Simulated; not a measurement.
# NaGa6PrCs2, r2SCAN: a self-consistent calculation at fixed positions

Program: an electronic-structure code (development build), plane waves with its own PAW datasets. The cell is a known structure type with other elements put in, at an estimated volume. It was generated, and needn't be a real material.

## Input

Lengths are in Å, energies in eV and positions fractional. Keys for the starting density, mixing and convergence are left out.

```yaml
crystal:
  lattice:
    - [0.0, 5.164135, 5.164135]
    - [5.164135, 0.0, 5.164135]
    - [5.164135, 5.164135, 0.0]
  atoms:
    - { symbol: Na, position: [0.5, 0.5, 0.5] }
    - { symbol: Ga, position: [0.7554, 0.2446, 0.2446] }
    - { symbol: Ga, position: [0.2446, 0.7554, 0.2446] }
    - { symbol: Ga, position: [0.2446, 0.7554, 0.7554] }
    - { symbol: Ga, position: [0.7554, 0.2446, 0.7554] }
    - { symbol: Ga, position: [0.2446, 0.2446, 0.7554] }
    - { symbol: Ga, position: [0.7554, 0.7554, 0.2446] }
    - { symbol: Pr, position: [0.0, 0.0, 0.0] }
    - { symbol: Cs, position: [0.25, 0.25, 0.25] }
    - { symbol: Cs, position: [0.75, 0.75, 0.75] }
kpoints:
  mp_grid: { grid: [3, 3, 3], shift: [0.0, 0.0, 0.0] }
magnetization:
  spin_polarized: false
scf:
  occupations: { method: fermi_dirac, width: 0.0112 }
  lower_state_search: standard
hamiltonian:
  pseudopotentials: { kind: paw }
  xc: r2scan
basis:
  ecutwfc: 500
```

## Result

- Free energy: -42542.8437 eV per cell, -4254.2844 eV per atom (its zero depends on the PAW datasets)
- Energy extrapolated to zero smearing: -42542.8363 eV per cell
- Valence electrons: 118
- k-points at the start of the run: 14 (the crystal's symmetry wasn't imposed)
- Spin: not polarised

Electrons near each atom are the smooth valence density's integral over a sphere (radii in Å: Na 1.40, Ga 1.40, Pr 1.40, Cs 1.40). The spheres may overlap, only waves up to 11 Å⁻¹ are summed, and the values aren't ionic charges.

| Atom | Electrons |
|---|---|
| Na 1 | 8.78 |
| Ga 2 | 11.87 |
| Ga 3 | 11.87 |
| Ga 4 | 11.87 |
| Ga 5 | 11.87 |
| Ga 6 | 11.87 |
| Ga 7 | 11.87 |
| Pr 8 | 11.21 |
| Cs 9 | 6.70 |
| Cs 10 | 6.70 |

Long-wave Fourier components of the smooth valence density, as its integral over the cell times exp(-iG·r), in electrons:

| h k l | d, Å | Re | Im |
|---|---|---|---|
| 0 0 1 | 5.963 | 4.63 | 0.00 |
| 0 1 0 | 5.963 | 4.63 | 0.00 |
| 1 0 0 | 5.963 | 4.63 | 0.00 |
| 1 1 1 | 5.963 | 4.63 | 0.00 |
| 0 1 1 | 5.164 | 28.1 | 0.00 |
| 1 0 1 | 5.164 | 28.1 | 0.00 |
| 1 1 0 | 5.164 | 28.1 | 0.00 |
| 0 1 -1 | 3.652 | 2.80 | 0.00 |
| 1 0 -1 | 3.652 | 2.80 | 0.00 |
| 1 1 2 | 3.652 | 2.80 | 0.00 |
| 1 2 1 | 3.652 | 2.80 | 0.00 |
| 1 -1 0 | 3.652 | 2.80 | 0.00 |
| 2 1 1 | 3.652 | 2.80 | 0.00 |
| 0 1 2 | 3.114 | -1.59 | 0.00 |

This state isn't known to be the ground state.
